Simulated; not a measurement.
# Ni4Si2O8, PBE +U: a self-consistent calculation at fixed positions

Program: an electronic-structure code (development build), plane waves with its own PAW datasets. The cell matches entry 9000728 of the Crystallography Open Database, at 1.009 times its volume per atom.

## Input

Lengths are in Å, energies in eV and positions fractional. Keys for the starting density, mixing and convergence are left out.

```yaml
crystal:
  lattice:
    - [0.0, 4.03371921, 4.03371921]
    - [4.03371921, 0.0, 4.03371921]
    - [4.03371921, 4.03371921, 0.0]
  atoms:
    - { symbol: Ni, position: [0.5, 0.5, 0.5] }
    - { symbol: Ni, position: [0.0, 0.5, 0.5] }
    - { symbol: Ni, position: [0.5, 0.5, 0.0] }
    - { symbol: Ni, position: [0.5, 0.0, 0.5] }
    - { symbol: Si, position: [0.125, 0.125, 0.125] }
    - { symbol: Si, position: [0.875, 0.875, 0.875] }
    - { symbol: O, position: [0.2439, 0.2439, 0.2439] }
    - { symbol: O, position: [0.2317, 0.7561, 0.7561] }
    - { symbol: O, position: [0.2439, 0.2439, 0.7683] }
    - { symbol: O, position: [0.7561, 0.2317, 0.7561] }
    - { symbol: O, position: [0.7683, 0.2439, 0.2439] }
    - { symbol: O, position: [0.7561, 0.7561, 0.7561] }
    - { symbol: O, position: [0.2439, 0.7683, 0.2439] }
    - { symbol: O, position: [0.7561, 0.7561, 0.2317] }
kpoints:
  mp_grid: { grid: [4, 4, 4], shift: [0.0, 0.0, 0.0] }
magnetization:
  spin_polarized: true
scf:
  occupations: { method: tetrahedron }
hamiltonian:
  pseudopotentials: { kind: paw }
  xc: pbe
  hubbard:
    projectors: all-electron-ortho-atomic
    sites: [{ species: Ni, l: d, u_eff: 6.33 }]
basis:
  ecutwfc: 420
```

## Result

- Free energy: -29167.0488 eV per cell, -2083.3606 eV per atom (its zero depends on the PAW datasets)
- Valence electrons: 128
- k-points at the start of the run: 36 (the crystal's symmetry wasn't imposed)
- Spin: collinear
- Total spin moment of the cell: about 8.0 μB

Electrons near each atom are the smooth valence density's integral over a sphere (radii in Å: Ni 1.38, Si 1.40, O 0.95). The spheres may overlap, only waves up to 11 Å⁻¹ are summed, and the values aren't ionic charges. The spin moments are the program's own, from other spheres that don't overlap.

| Atom | Electrons | Spin moment, μB |
|---|---|---|
| Ni 1 | 17.61 | 1.71 |
| Ni 2 | 17.61 | 1.71 |
| Ni 3 | 17.61 | 1.71 |
| Ni 4 | 17.61 | 1.71 |
| Si 5 | 6.62 | 0.01 |
| Si 6 | 6.62 | 0.01 |
| O 7 | 5.87 | 0.09 |
| O 8 | 5.87 | 0.09 |
| O 9 | 5.87 | 0.09 |
| O 10 | 5.87 | 0.09 |
| O 11 | 5.87 | 0.09 |
| O 12 | 5.87 | 0.09 |
| O 13 | 5.87 | 0.09 |
| O 14 | 5.87 | 0.09 |

Long-wave Fourier components of the smooth valence density, as its integral over the cell times exp(-iG·r), in electrons:

| h k l | d, Å | Re | Im |
|---|---|---|---|
| 0 0 1 | 4.658 | -25.7 | 0.00 |
| 0 1 0 | 4.658 | -25.7 | 0.00 |
| 1 0 0 | 4.658 | -25.7 | 0.00 |
| 1 1 1 | 4.658 | 25.7 | 0.00 |
| 1 2 1 | 2.852 | -1.67 | 0.00 |
| 2 1 1 | 2.852 | -1.67 | 0.00 |
| 0 1 -1 | 2.852 | 1.67 | 0.00 |
| 1 0 -1 | 2.852 | 1.67 | 0.00 |
| 1 1 2 | 2.852 | -1.67 | 0.00 |
| 1 -1 0 | 2.852 | 1.67 | 0.00 |
| 0 1 2 | 2.432 | -25.3 | 0.00 |
| 0 2 1 | 2.432 | -25.3 | 0.00 |
| 1 0 2 | 2.432 | -25.3 | 0.00 |
| 1 1 -1 | 2.432 | 25.3 | 0.00 |

This state isn't known to be the ground state.
